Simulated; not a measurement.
# Rh3SmB, r2SCAN: a self-consistent calculation at fixed positions

Program: an electronic-structure code (development build), plane waves with its own PAW datasets. The cell is strained, with displaced atoms. It was generated, and needn't be a real material.

## Input

Lengths are in Å, energies in eV and positions fractional. Keys for the starting density, mixing and convergence are left out.

```yaml
crystal:
  lattice:
    - [4.200589, -0.01501, -0.009965]
    - [-0.01501, 4.096156, 0.007813]
    - [-0.009965, 0.007813, 4.078905]
  atoms:
    - { symbol: Rh, position: [0.038117, 0.462322, 0.479252] }
    - { symbol: Rh, position: [0.448227, 0.987178, 0.498825] }
    - { symbol: Rh, position: [0.472033, 0.483802, 0.035758] }
    - { symbol: Sm, position: [0.988035, 0.996813, 0.006428] }
    - { symbol: B, position: [0.475497, 0.510761, 0.502476] }
kpoints:
  mp_grid: { grid: [4, 5, 5], shift: [0.5, 0.0, 0.5] }
magnetization:
  spin_polarized: true
scf:
  occupations: { method: fermi_dirac, width: 0.0445 }
hamiltonian:
  pseudopotentials: { kind: paw }
  xc: r2scan
basis:
  ecutwfc: 500
```

## Result

- Free energy: -27662.3758 eV per cell, -5532.4752 eV per atom (its zero depends on the PAW datasets)
- Energy extrapolated to zero smearing: -27662.3651 eV per cell
- Valence electrons: 70
- k-points at the start of the run: 50
- Spin: collinear
- Total spin moment of the cell: about 4.5 μB

Electrons near each atom are the smooth valence density's integral over a sphere (radii in Å: Rh 1.40, Sm 1.40, B 1.15). The spheres may overlap, only waves up to 11 Å⁻¹ are summed, and the values aren't ionic charges. The spin moments are the program's own, from other spheres that don't overlap.

| Atom | Electrons | Spin moment, μB |
|---|---|---|
| Rh 1 | 16.80 | -0.25 |
| Rh 2 | 16.74 | -0.27 |
| Rh 3 | 16.75 | -0.26 |
| Sm 4 | 13.93 | 5.18 |
| B 5 | 3.91 | 0.02 |

Long-wave Fourier components of the smooth valence density, as its integral over the cell times exp(-iG·r), in electrons:

| h k l | d, Å | Re | Im |
|---|---|---|---|
| 1 0 0 | 4.200 | -3.50 | -9.26 |
| 0 1 0 | 4.096 | -3.58 | -3.00 |
| 0 0 1 | 4.079 | -4.20 | -5.18 |
| 1 -1 0 | 2.943 | 0.66 | 3.89 |
| 1 0 -1 | 2.933 | 0.19 | 4.21 |
| 1 1 0 | 2.922 | -0.37 | -0.33 |
| 1 0 1 | 2.919 | -1.29 | 5.62 |
| 0 1 1 | 2.896 | -1.36 | 3.82 |
| 0 1 -1 | 2.885 | -0.28 | -2.61 |
| 1 -1 -1 | 2.394 | 29.2 | 0.03 |
| 1 -1 1 | 2.380 | 30.3 | -2.22 |
| 1 1 -1 | 2.376 | 29.2 | 7.03 |
| 1 1 1 | 2.375 | 30.3 | 5.15 |
| 2 0 0 | 2.100 | 24.8 | 4.44 |

This state isn't known to be the ground state. An open f shell has many self-consistent states, and a run often ends in a higher one.
